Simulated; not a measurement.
# Br4Co2, PBE: a self-consistent calculation at fixed positions

Program: an electronic-structure code (development build), plane waves with its own PAW datasets. The cell is a known structure type with other elements put in, at an estimated volume. It was generated, and needn't be a real material.

## Input

Lengths are in Å, energies in eV and positions fractional. Keys for the starting density, mixing and convergence are left out.

```yaml
crystal:
  lattice:
    - [0.0, 0.0, 5.485828]
    - [5.5467, 0.0, 0.0]
    - [2.77335, 5.146309, -2.742914]
  atoms:
    - { symbol: Br, position: [0.11171, 0.09529, 0.22342] }
    - { symbol: Br, position: [0.88829, 0.90471, 0.77658] }
    - { symbol: Br, position: [0.38829, 0.31871, 0.77658] }
    - { symbol: Br, position: [0.61171, 0.68129, 0.22342] }
    - { symbol: Co, position: [0.25, 0.0, 0.0] }
    - { symbol: Co, position: [0.75, 0.0, 0.0] }
kpoints:
  mp_grid: { grid: [4, 4, 4], shift: [0.0, 0.0, 0.5] }
magnetization:
  spin_polarized: false
scf:
  occupations: { method: fermi_dirac }
  lower_state_search: "off"
hamiltonian:
  pseudopotentials: { kind: paw }
  xc: pbe
basis:
  ecutwfc: 420
```

## Result

- Free energy: -21383.9856 eV per cell, -3563.9976 eV per atom (its zero depends on the PAW datasets)
- Energy extrapolated to zero smearing: -21383.8981 eV per cell
- Valence electrons: 62
- k-points at the start of the run: 17
- Spin: not polarised

Electrons near each atom are the smooth valence density's integral over a sphere (radii in Å: Br 1.40, Co 1.39). The spheres may overlap, only waves up to 11 Å⁻¹ are summed, and the values aren't ionic charges.

| Atom | Electrons |
|---|---|
| Br 1 | 6.46 |
| Br 2 | 6.46 |
| Br 3 | 6.46 |
| Br 4 | 6.46 |
| Co 5 | 17.72 |
| Co 6 | 17.72 |

Long-wave Fourier components of the smooth valence density, as the integral over the cell of the density times exp(-iG·r), in electrons:

| h k l | d, Å | Re | Im |
|---|---|---|---|
| 0 0 1 | 5.146 | 33.7 | 0.00 |
| 0 1 0 | 4.883 | 33.9 | 0.00 |
| 0 1 1 | 4.883 | 33.9 | 0.00 |
| 1 1 1 | 3.108 | -11.4 | 0.00 |
| 1 1 -1 | 3.108 | 11.4 | 0.00 |
| 1 -1 0 | 3.108 | 11.4 | 0.00 |
| 1 -1 -2 | 3.108 | -11.4 | 0.00 |
| 0 1 2 | 2.918 | 23.2 | 0.00 |
| 0 1 -1 | 2.918 | 23.2 | 0.00 |
| 0 2 1 | 2.773 | 16.0 | 0.00 |
| 2 0 -1 | 2.743 | -14.6 | 0.00 |
| 0 0 2 | 2.573 | 15.6 | 0.00 |
| 0 2 0 | 2.441 | 21.3 | 0.00 |
| 0 2 2 | 2.441 | 21.3 | 0.00 |

This state isn't known to be the ground state. Spin polarisation was switched off, and a magnetic state may lie much lower.
